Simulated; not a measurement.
# ThSe, PBEsol: a self-consistent calculation at fixed positions

Program: an electronic-structure code (development build), plane waves with its own PAW datasets. The cell is a known structure type with other elements put in, at an estimated volume, with no exact symmetry. It was generated, and needn't be a real material.

## Input

Lengths are in Å, energies in eV and positions fractional. Keys for the starting density, mixing and convergence are left out.

```yaml
crystal:
  lattice:
    - [0.07903194, 2.96701517, 2.91797009]
    - [3.12938073, -0.03166293, 3.02866496]
    - [3.13065438, 3.07898369, -0.03293658]
  atoms:
    - { symbol: Th, position: [0.992037, 0.015798, 0.012862] }
    - { symbol: Se, position: [0.51959, 0.495549, 0.490887] }
kpoints:
  mp_grid: { grid: [5, 5, 5], shift: [0.0, 0.0, 0.0] }
magnetization:
  spin_polarized: false
scf:
  occupations: { method: gaussian, width: 0.066 }
  lower_state_search: "off"
hamiltonian:
  pseudopotentials: { kind: paw }
  xc: pbesol
basis:
  ecutwfc: 420
```

## Result

- Free energy: -18483.2870 eV per cell, -9241.6435 eV per atom (its zero depends on the PAW datasets)
- Energy extrapolated to zero smearing: -18483.2839 eV per cell
- Valence electrons: 28
- k-points at the start of the run: 63
- Spin: not polarised

Electrons near each atom are the smooth valence density's integral over a sphere (radii in Å: Th 1.40, Se 1.40). The spheres may overlap, only waves up to 11 Å⁻¹ are summed, and the values aren't ionic charges.

| Atom | Electrons |
|---|---|
| Th 1 | 8.54 |
| Se 2 | 15.20 |

Long-wave Fourier components of the smooth valence density, as the integral over the cell of the density times exp(-iG·r), in electrons:

| h k l | d, Å | Re | Im |
|---|---|---|---|
| 0 0 1 | 3.565 | -6.87 | -1.12 |
| 0 1 0 | 3.564 | -6.89 | -0.86 |
| 1 1 1 | 3.511 | -6.94 | -0.21 |
| 1 0 0 | 3.392 | -6.87 | 1.70 |
| 0 1 1 | 3.089 | 15.0 | 0.21 |
| 1 0 1 | 3.035 | 14.8 | -0.84 |
| 1 1 0 | 2.986 | 14.5 | -1.21 |
| 1 1 2 | 2.195 | 10.1 | -0.17 |
| 0 1 -1 | 2.182 | 10.0 | -0.28 |
| 1 2 1 | 2.176 | 9.96 | -0.43 |
| 1 -1 0 | 2.136 | 9.66 | -1.04 |
| 1 0 -1 | 2.119 | 9.50 | -1.30 |
| 2 1 1 | 2.079 | 9.28 | -1.40 |
| 1 2 2 | 1.873 | -6.52 | -0.55 |

This state isn't known to be the ground state.
